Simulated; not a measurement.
# S12Cr6Cu6, r2SCAN: a self-consistent calculation at fixed positions

Program: an electronic-structure code (development build), plane waves with its own PAW datasets. The cell is a slab in vacuum. It was generated, and needn't be a real material.

## Input

Lengths are in Å, energies in eV and positions fractional. Keys for the starting density, mixing and convergence are left out.

```yaml
crystal:
  lattice:
    - [3.438719, 0.0, 0.0]
    - [2.098425, 6.665431, 0.0]
    - [0.0, 0.0, 35.11604262]
  atoms:
    - { symbol: S, position: [0.767331, 0.798022, 0.24205461] }
    - { symbol: S, position: [0.209386, 0.676657, 0.33037373] }
    - { symbol: S, position: [0.7197, 0.583682, 0.41590515] }
    - { symbol: S, position: [0.253795, 0.483218, 0.51208912] }
    - { symbol: S, position: [0.705713, 0.379383, 0.59134012] }
    - { symbol: S, position: [0.283114, 0.267671, 0.67688521] }
    - { symbol: Cr, position: [0.855394, 0.503168, 0.29883143] }
    - { symbol: Cr, position: [0.305006, 0.437995, 0.38373131] }
    - { symbol: Cr, position: [0.823924, 0.336303, 0.4728264] }
    - { symbol: Cr, position: [0.382615, 0.197321, 0.55287302] }
    - { symbol: Cr, position: [0.828506, 0.117249, 0.64688034] }
    - { symbol: Cr, position: [0.352919, 0.030262, 0.73076666] }
    - { symbol: S, position: [0.359195, 0.314553, 0.32369677] }
    - { symbol: S, position: [0.813027, 0.223459, 0.40745832] }
    - { symbol: S, position: [0.395047, 0.113639, 0.48781773] }
    - { symbol: S, position: [0.929574, 0.982339, 0.5808696] }
    - { symbol: S, position: [0.438825, 0.90473, 0.66806322] }
    - { symbol: S, position: [0.979977, 0.804434, 0.75794539] }
    - { symbol: Cu, position: [0.569834, 0.934728, 0.30863963] }
    - { symbol: Cu, position: [0.117901, 0.830645, 0.39671776] }
    - { symbol: Cu, position: [0.529625, 0.730031, 0.47938714] }
    - { symbol: Cu, position: [0.094874, 0.655348, 0.56848565] }
    - { symbol: Cu, position: [0.583756, 0.531356, 0.65565704] }
    - { symbol: Cu, position: [0.123457, 0.432899, 0.74192] }
kpoints:
  mp_grid: { grid: [6, 3, 1], shift: [0.5, 0.0, 0.0] }
magnetization:
  spin_polarized: false
scf:
  occupations: { method: fermi_dirac }
  lower_state_search: "off"
hamiltonian:
  pseudopotentials: { kind: paw }
  xc: r2scan
efield:
  axis: 3
  dipole_correction: true
  amplitude: -0.072
basis:
  ecutwfc: 500
```

## Result

- Free energy: -70948.5244 eV per cell, -2956.1885 eV per atom (its zero depends on the PAW datasets)
- Energy extrapolated to zero smearing: -70948.1741 eV per cell
- Valence electrons: 270
- k-points at the start of the run: 9
- Spin: not polarised

Electrons near each atom are the smooth valence density's integral over a sphere (radii in Å: S 1.32, Cr 1.40, Cu 1.40). The spheres may overlap, only waves up to 11 Å⁻¹ are summed, and the values aren't ionic charges.

| Atom | Electrons |
|---|---|
| S 1 | 4.92 |
| S 2 | 5.55 |
| S 3 | 5.63 |
| S 4 | 5.53 |
| S 5 | 5.40 |
| S 6 | 5.64 |
| Cr 7 | 13.57 |
| Cr 8 | 13.99 |
| Cr 9 | 13.61 |
| Cr 10 | 13.47 |
| Cr 11 | 13.73 |
| Cr 12 | 13.08 |
| S 13 | 5.69 |
| S 14 | 5.50 |
| S 15 | 5.48 |
| S 16 | 5.46 |
| S 17 | 5.47 |
| S 18 | 5.18 |
| Cu 19 | 18.17 |
| Cu 20 | 18.30 |
| Cu 21 | 18.26 |
| Cu 22 | 18.49 |
| Cu 23 | 18.22 |
| Cu 24 | 18.08 |

Long-wave Fourier components of the smooth valence density, as the integral over the cell of the density times exp(-iG·r), in electrons:

| h k l | d, Å | Re | Im |
|---|---|---|---|
| 0 0 1 | 35.116 | -164 | 15.4 |
| 0 0 2 | 17.558 | -9.84 | 3.25 |
| 0 0 3 | 11.705 | 50.3 | -18.4 |
| 0 0 4 | 8.779 | 10.1 | -2.64 |
| 0 0 5 | 7.023 | -28.0 | 17.8 |
| 0 1 0 | 6.665 | -26.6 | 11.3 |
| 0 1 1 | 6.548 | 46.7 | -11.5 |
| 0 1 -1 | 6.548 | -6.30 | -2.72 |
| 0 1 2 | 6.231 | -28.3 | 2.19 |
| 0 1 -2 | 6.231 | 11.3 | 3.08 |
| 0 0 6 | 5.853 | -5.64 | 5.85 |
| 0 1 3 | 5.792 | -0.95 | 2.84 |
| 0 1 -3 | 5.792 | 5.21 | -8.13 |
| 0 1 4 | 5.309 | 7.53 | -3.80 |

This state isn't known to be the ground state. Spin polarisation was switched off, and a magnetic state may lie much lower.
